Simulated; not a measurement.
# MnSe, r2SCAN: a self-consistent calculation at fixed positions

Program: an electronic-structure code (development build), plane waves with its own PAW datasets. The cell matches entry 1010116 of the Crystallography Open Database, at 0.963 times its volume per atom.

## Input

Lengths are in Å, energies in eV and positions fractional. Keys for the starting density, mixing and convergence are left out.

```yaml
crystal:
  lattice:
    - [0.0, 2.68599892, 2.68599892]
    - [2.68599892, 0.0, 2.68599892]
    - [2.68599892, 2.68599892, 0.0]
  atoms:
    - { symbol: Mn, position: [0.0, 0.0, 0.0] }
    - { symbol: Se, position: [0.5, 0.5, 0.5] }
kpoints:
  mp_grid: { grid: [6, 6, 6], shift: [0.0, 0.0, 0.0] }
magnetization:
  spin_polarized: false
scf:
  occupations: { method: fermi_dirac, width: 0.011 }
  lower_state_search: "off"
hamiltonian:
  pseudopotentials: { kind: paw }
  xc: r2scan
basis:
  ecutwfc: 500
```

## Result

- Free energy: -9380.3878 eV per cell, -4690.1939 eV per atom (its zero depends on the PAW datasets)
- Energy extrapolated to zero smearing: -9380.3840 eV per cell
- Valence electrons: 31
- k-points at the start of the run: 16
- Spin: not polarised

Electrons near each atom are the smooth valence density's integral over a sphere (radii in Å: Mn 1.40, Se 1.40). The spheres may overlap, only waves up to 11 Å⁻¹ are summed, and the values aren't ionic charges.

| Atom | Electrons |
|---|---|
| Mn 1 | 14.11 |
| Se 2 | 15.12 |

Long-wave Fourier components of the smooth valence density, as its integral over the cell times exp(-iG·r), in electrons:

| h k l | d, Å | Re | Im |
|---|---|---|---|
| 0 0 1 | 3.102 | -0.54 | 0.00 |
| 0 1 0 | 3.102 | -0.54 | 0.00 |
| 1 0 0 | 3.102 | -0.54 | 0.00 |
| 1 1 1 | 3.102 | -0.54 | 0.00 |
| 0 1 1 | 2.686 | 19.7 | 0.00 |
| 1 0 1 | 2.686 | 19.7 | 0.00 |
| 1 1 0 | 2.686 | 19.7 | 0.00 |
| 0 1 -1 | 1.899 | 14.5 | 0.00 |
| 1 0 -1 | 1.899 | 14.5 | 0.00 |
| 1 1 2 | 1.899 | 14.5 | 0.00 |
| 1 2 1 | 1.899 | 14.5 | 0.00 |
| 1 -1 0 | 1.899 | 14.5 | 0.00 |
| 2 1 1 | 1.899 | 14.5 | 0.00 |
| 0 1 2 | 1.620 | -0.25 | 0.00 |

This state isn't known to be the ground state.
